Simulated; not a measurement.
# Bi4Se3, LDA: a self-consistent calculation at fixed positions

Program: an electronic-structure code (development build), plane waves with its own PAW datasets. The cell is a known structure type with other elements put in, then strained and with its atoms displaced. It was generated, and needn't be a real material.

## Input

Lengths are in Å, energies in eV and positions fractional. Keys for the starting density, mixing and convergence are left out.

```yaml
crystal:
  lattice:
    - [2.131065, 3.765609, -0.090621]
    - [-2.32397, 3.876983, -0.046035]
    - [-0.076046, -2.795888, 13.119726]
  atoms:
    - { symbol: Bi, position: [0.218292, 0.081532, 0.43695] }
    - { symbol: Bi, position: [0.895265, 0.852755, 0.550301] }
    - { symbol: Bi, position: [0.260189, 0.328472, 0.847357] }
    - { symbol: Bi, position: [0.694149, 0.675601, 0.144273] }
    - { symbol: Se, position: [0.065918, 0.000275, 0.987369] }
    - { symbol: Se, position: [0.460525, 0.487702, 0.288392] }
    - { symbol: Se, position: [0.643076, 0.554336, 0.744599] }
kpoints:
  mp_grid: { grid: [5, 5, 2], shift: [0.0, 0.5, 0.0] }
magnetization:
  spin_polarized: false
scf:
  occupations: { method: fermi_dirac, width: 0.0523 }
  lower_state_search: "off"
hamiltonian:
  pseudopotentials: { kind: paw }
  xc: lda
basis:
  ecutwfc: 420
```

## Result

- Free energy: -64493.4557 eV per cell, -9213.3508 eV per atom (its zero depends on the PAW datasets)
- Energy extrapolated to zero smearing: -64493.4475 eV per cell
- Valence electrons: 108
- k-points at the start of the run: 26
- Spin: not polarised

Electrons near each atom are the smooth valence density's integral over a sphere (radii in Å: Bi 1.40, Se 1.40). The spheres may overlap, only waves up to 11 Å⁻¹ are summed, and the values aren't ionic charges.

| Atom | Electrons |
|---|---|
| Bi 1 | 12.90 |
| Bi 2 | 12.89 |
| Bi 3 | 12.74 |
| Bi 4 | 12.62 |
| Se 5 | 14.83 |
| Se 6 | 14.85 |
| Se 7 | 14.96 |

Long-wave Fourier components of the smooth valence density, as its integral over the cell times exp(-iG·r), in electrons:

| h k l | d, Å | Re | Im |
|---|---|---|---|
| 0 0 1 | 13.065 | 1.46 | 1.06 |
| 0 0 2 | 6.533 | -1.11 | 9.23 |
| 0 0 3 | 4.355 | -7.37 | -2.86 |
| 0 1 0 | 3.913 | -6.17 | 6.39 |
| 0 1 -1 | 3.855 | -7.63 | -2.05 |
| 1 1 -1 | 3.812 | 2.86 | -0.80 |
| 1 0 0 | 3.732 | -2.66 | -2.40 |
| 1 0 -1 | 3.720 | 5.68 | -9.82 |
| 1 1 0 | 3.719 | 9.09 | -14.1 |
| 0 1 1 | 3.649 | 1.46 | -2.89 |
| 1 1 -2 | 3.602 | 0.02 | 0.91 |
| 0 1 -2 | 3.514 | 22.4 | 0.85 |
| 1 0 1 | 3.469 | 0.11 | 6.66 |
| 1 0 -2 | 3.442 | 7.26 | -8.50 |

This state isn't known to be the ground state.
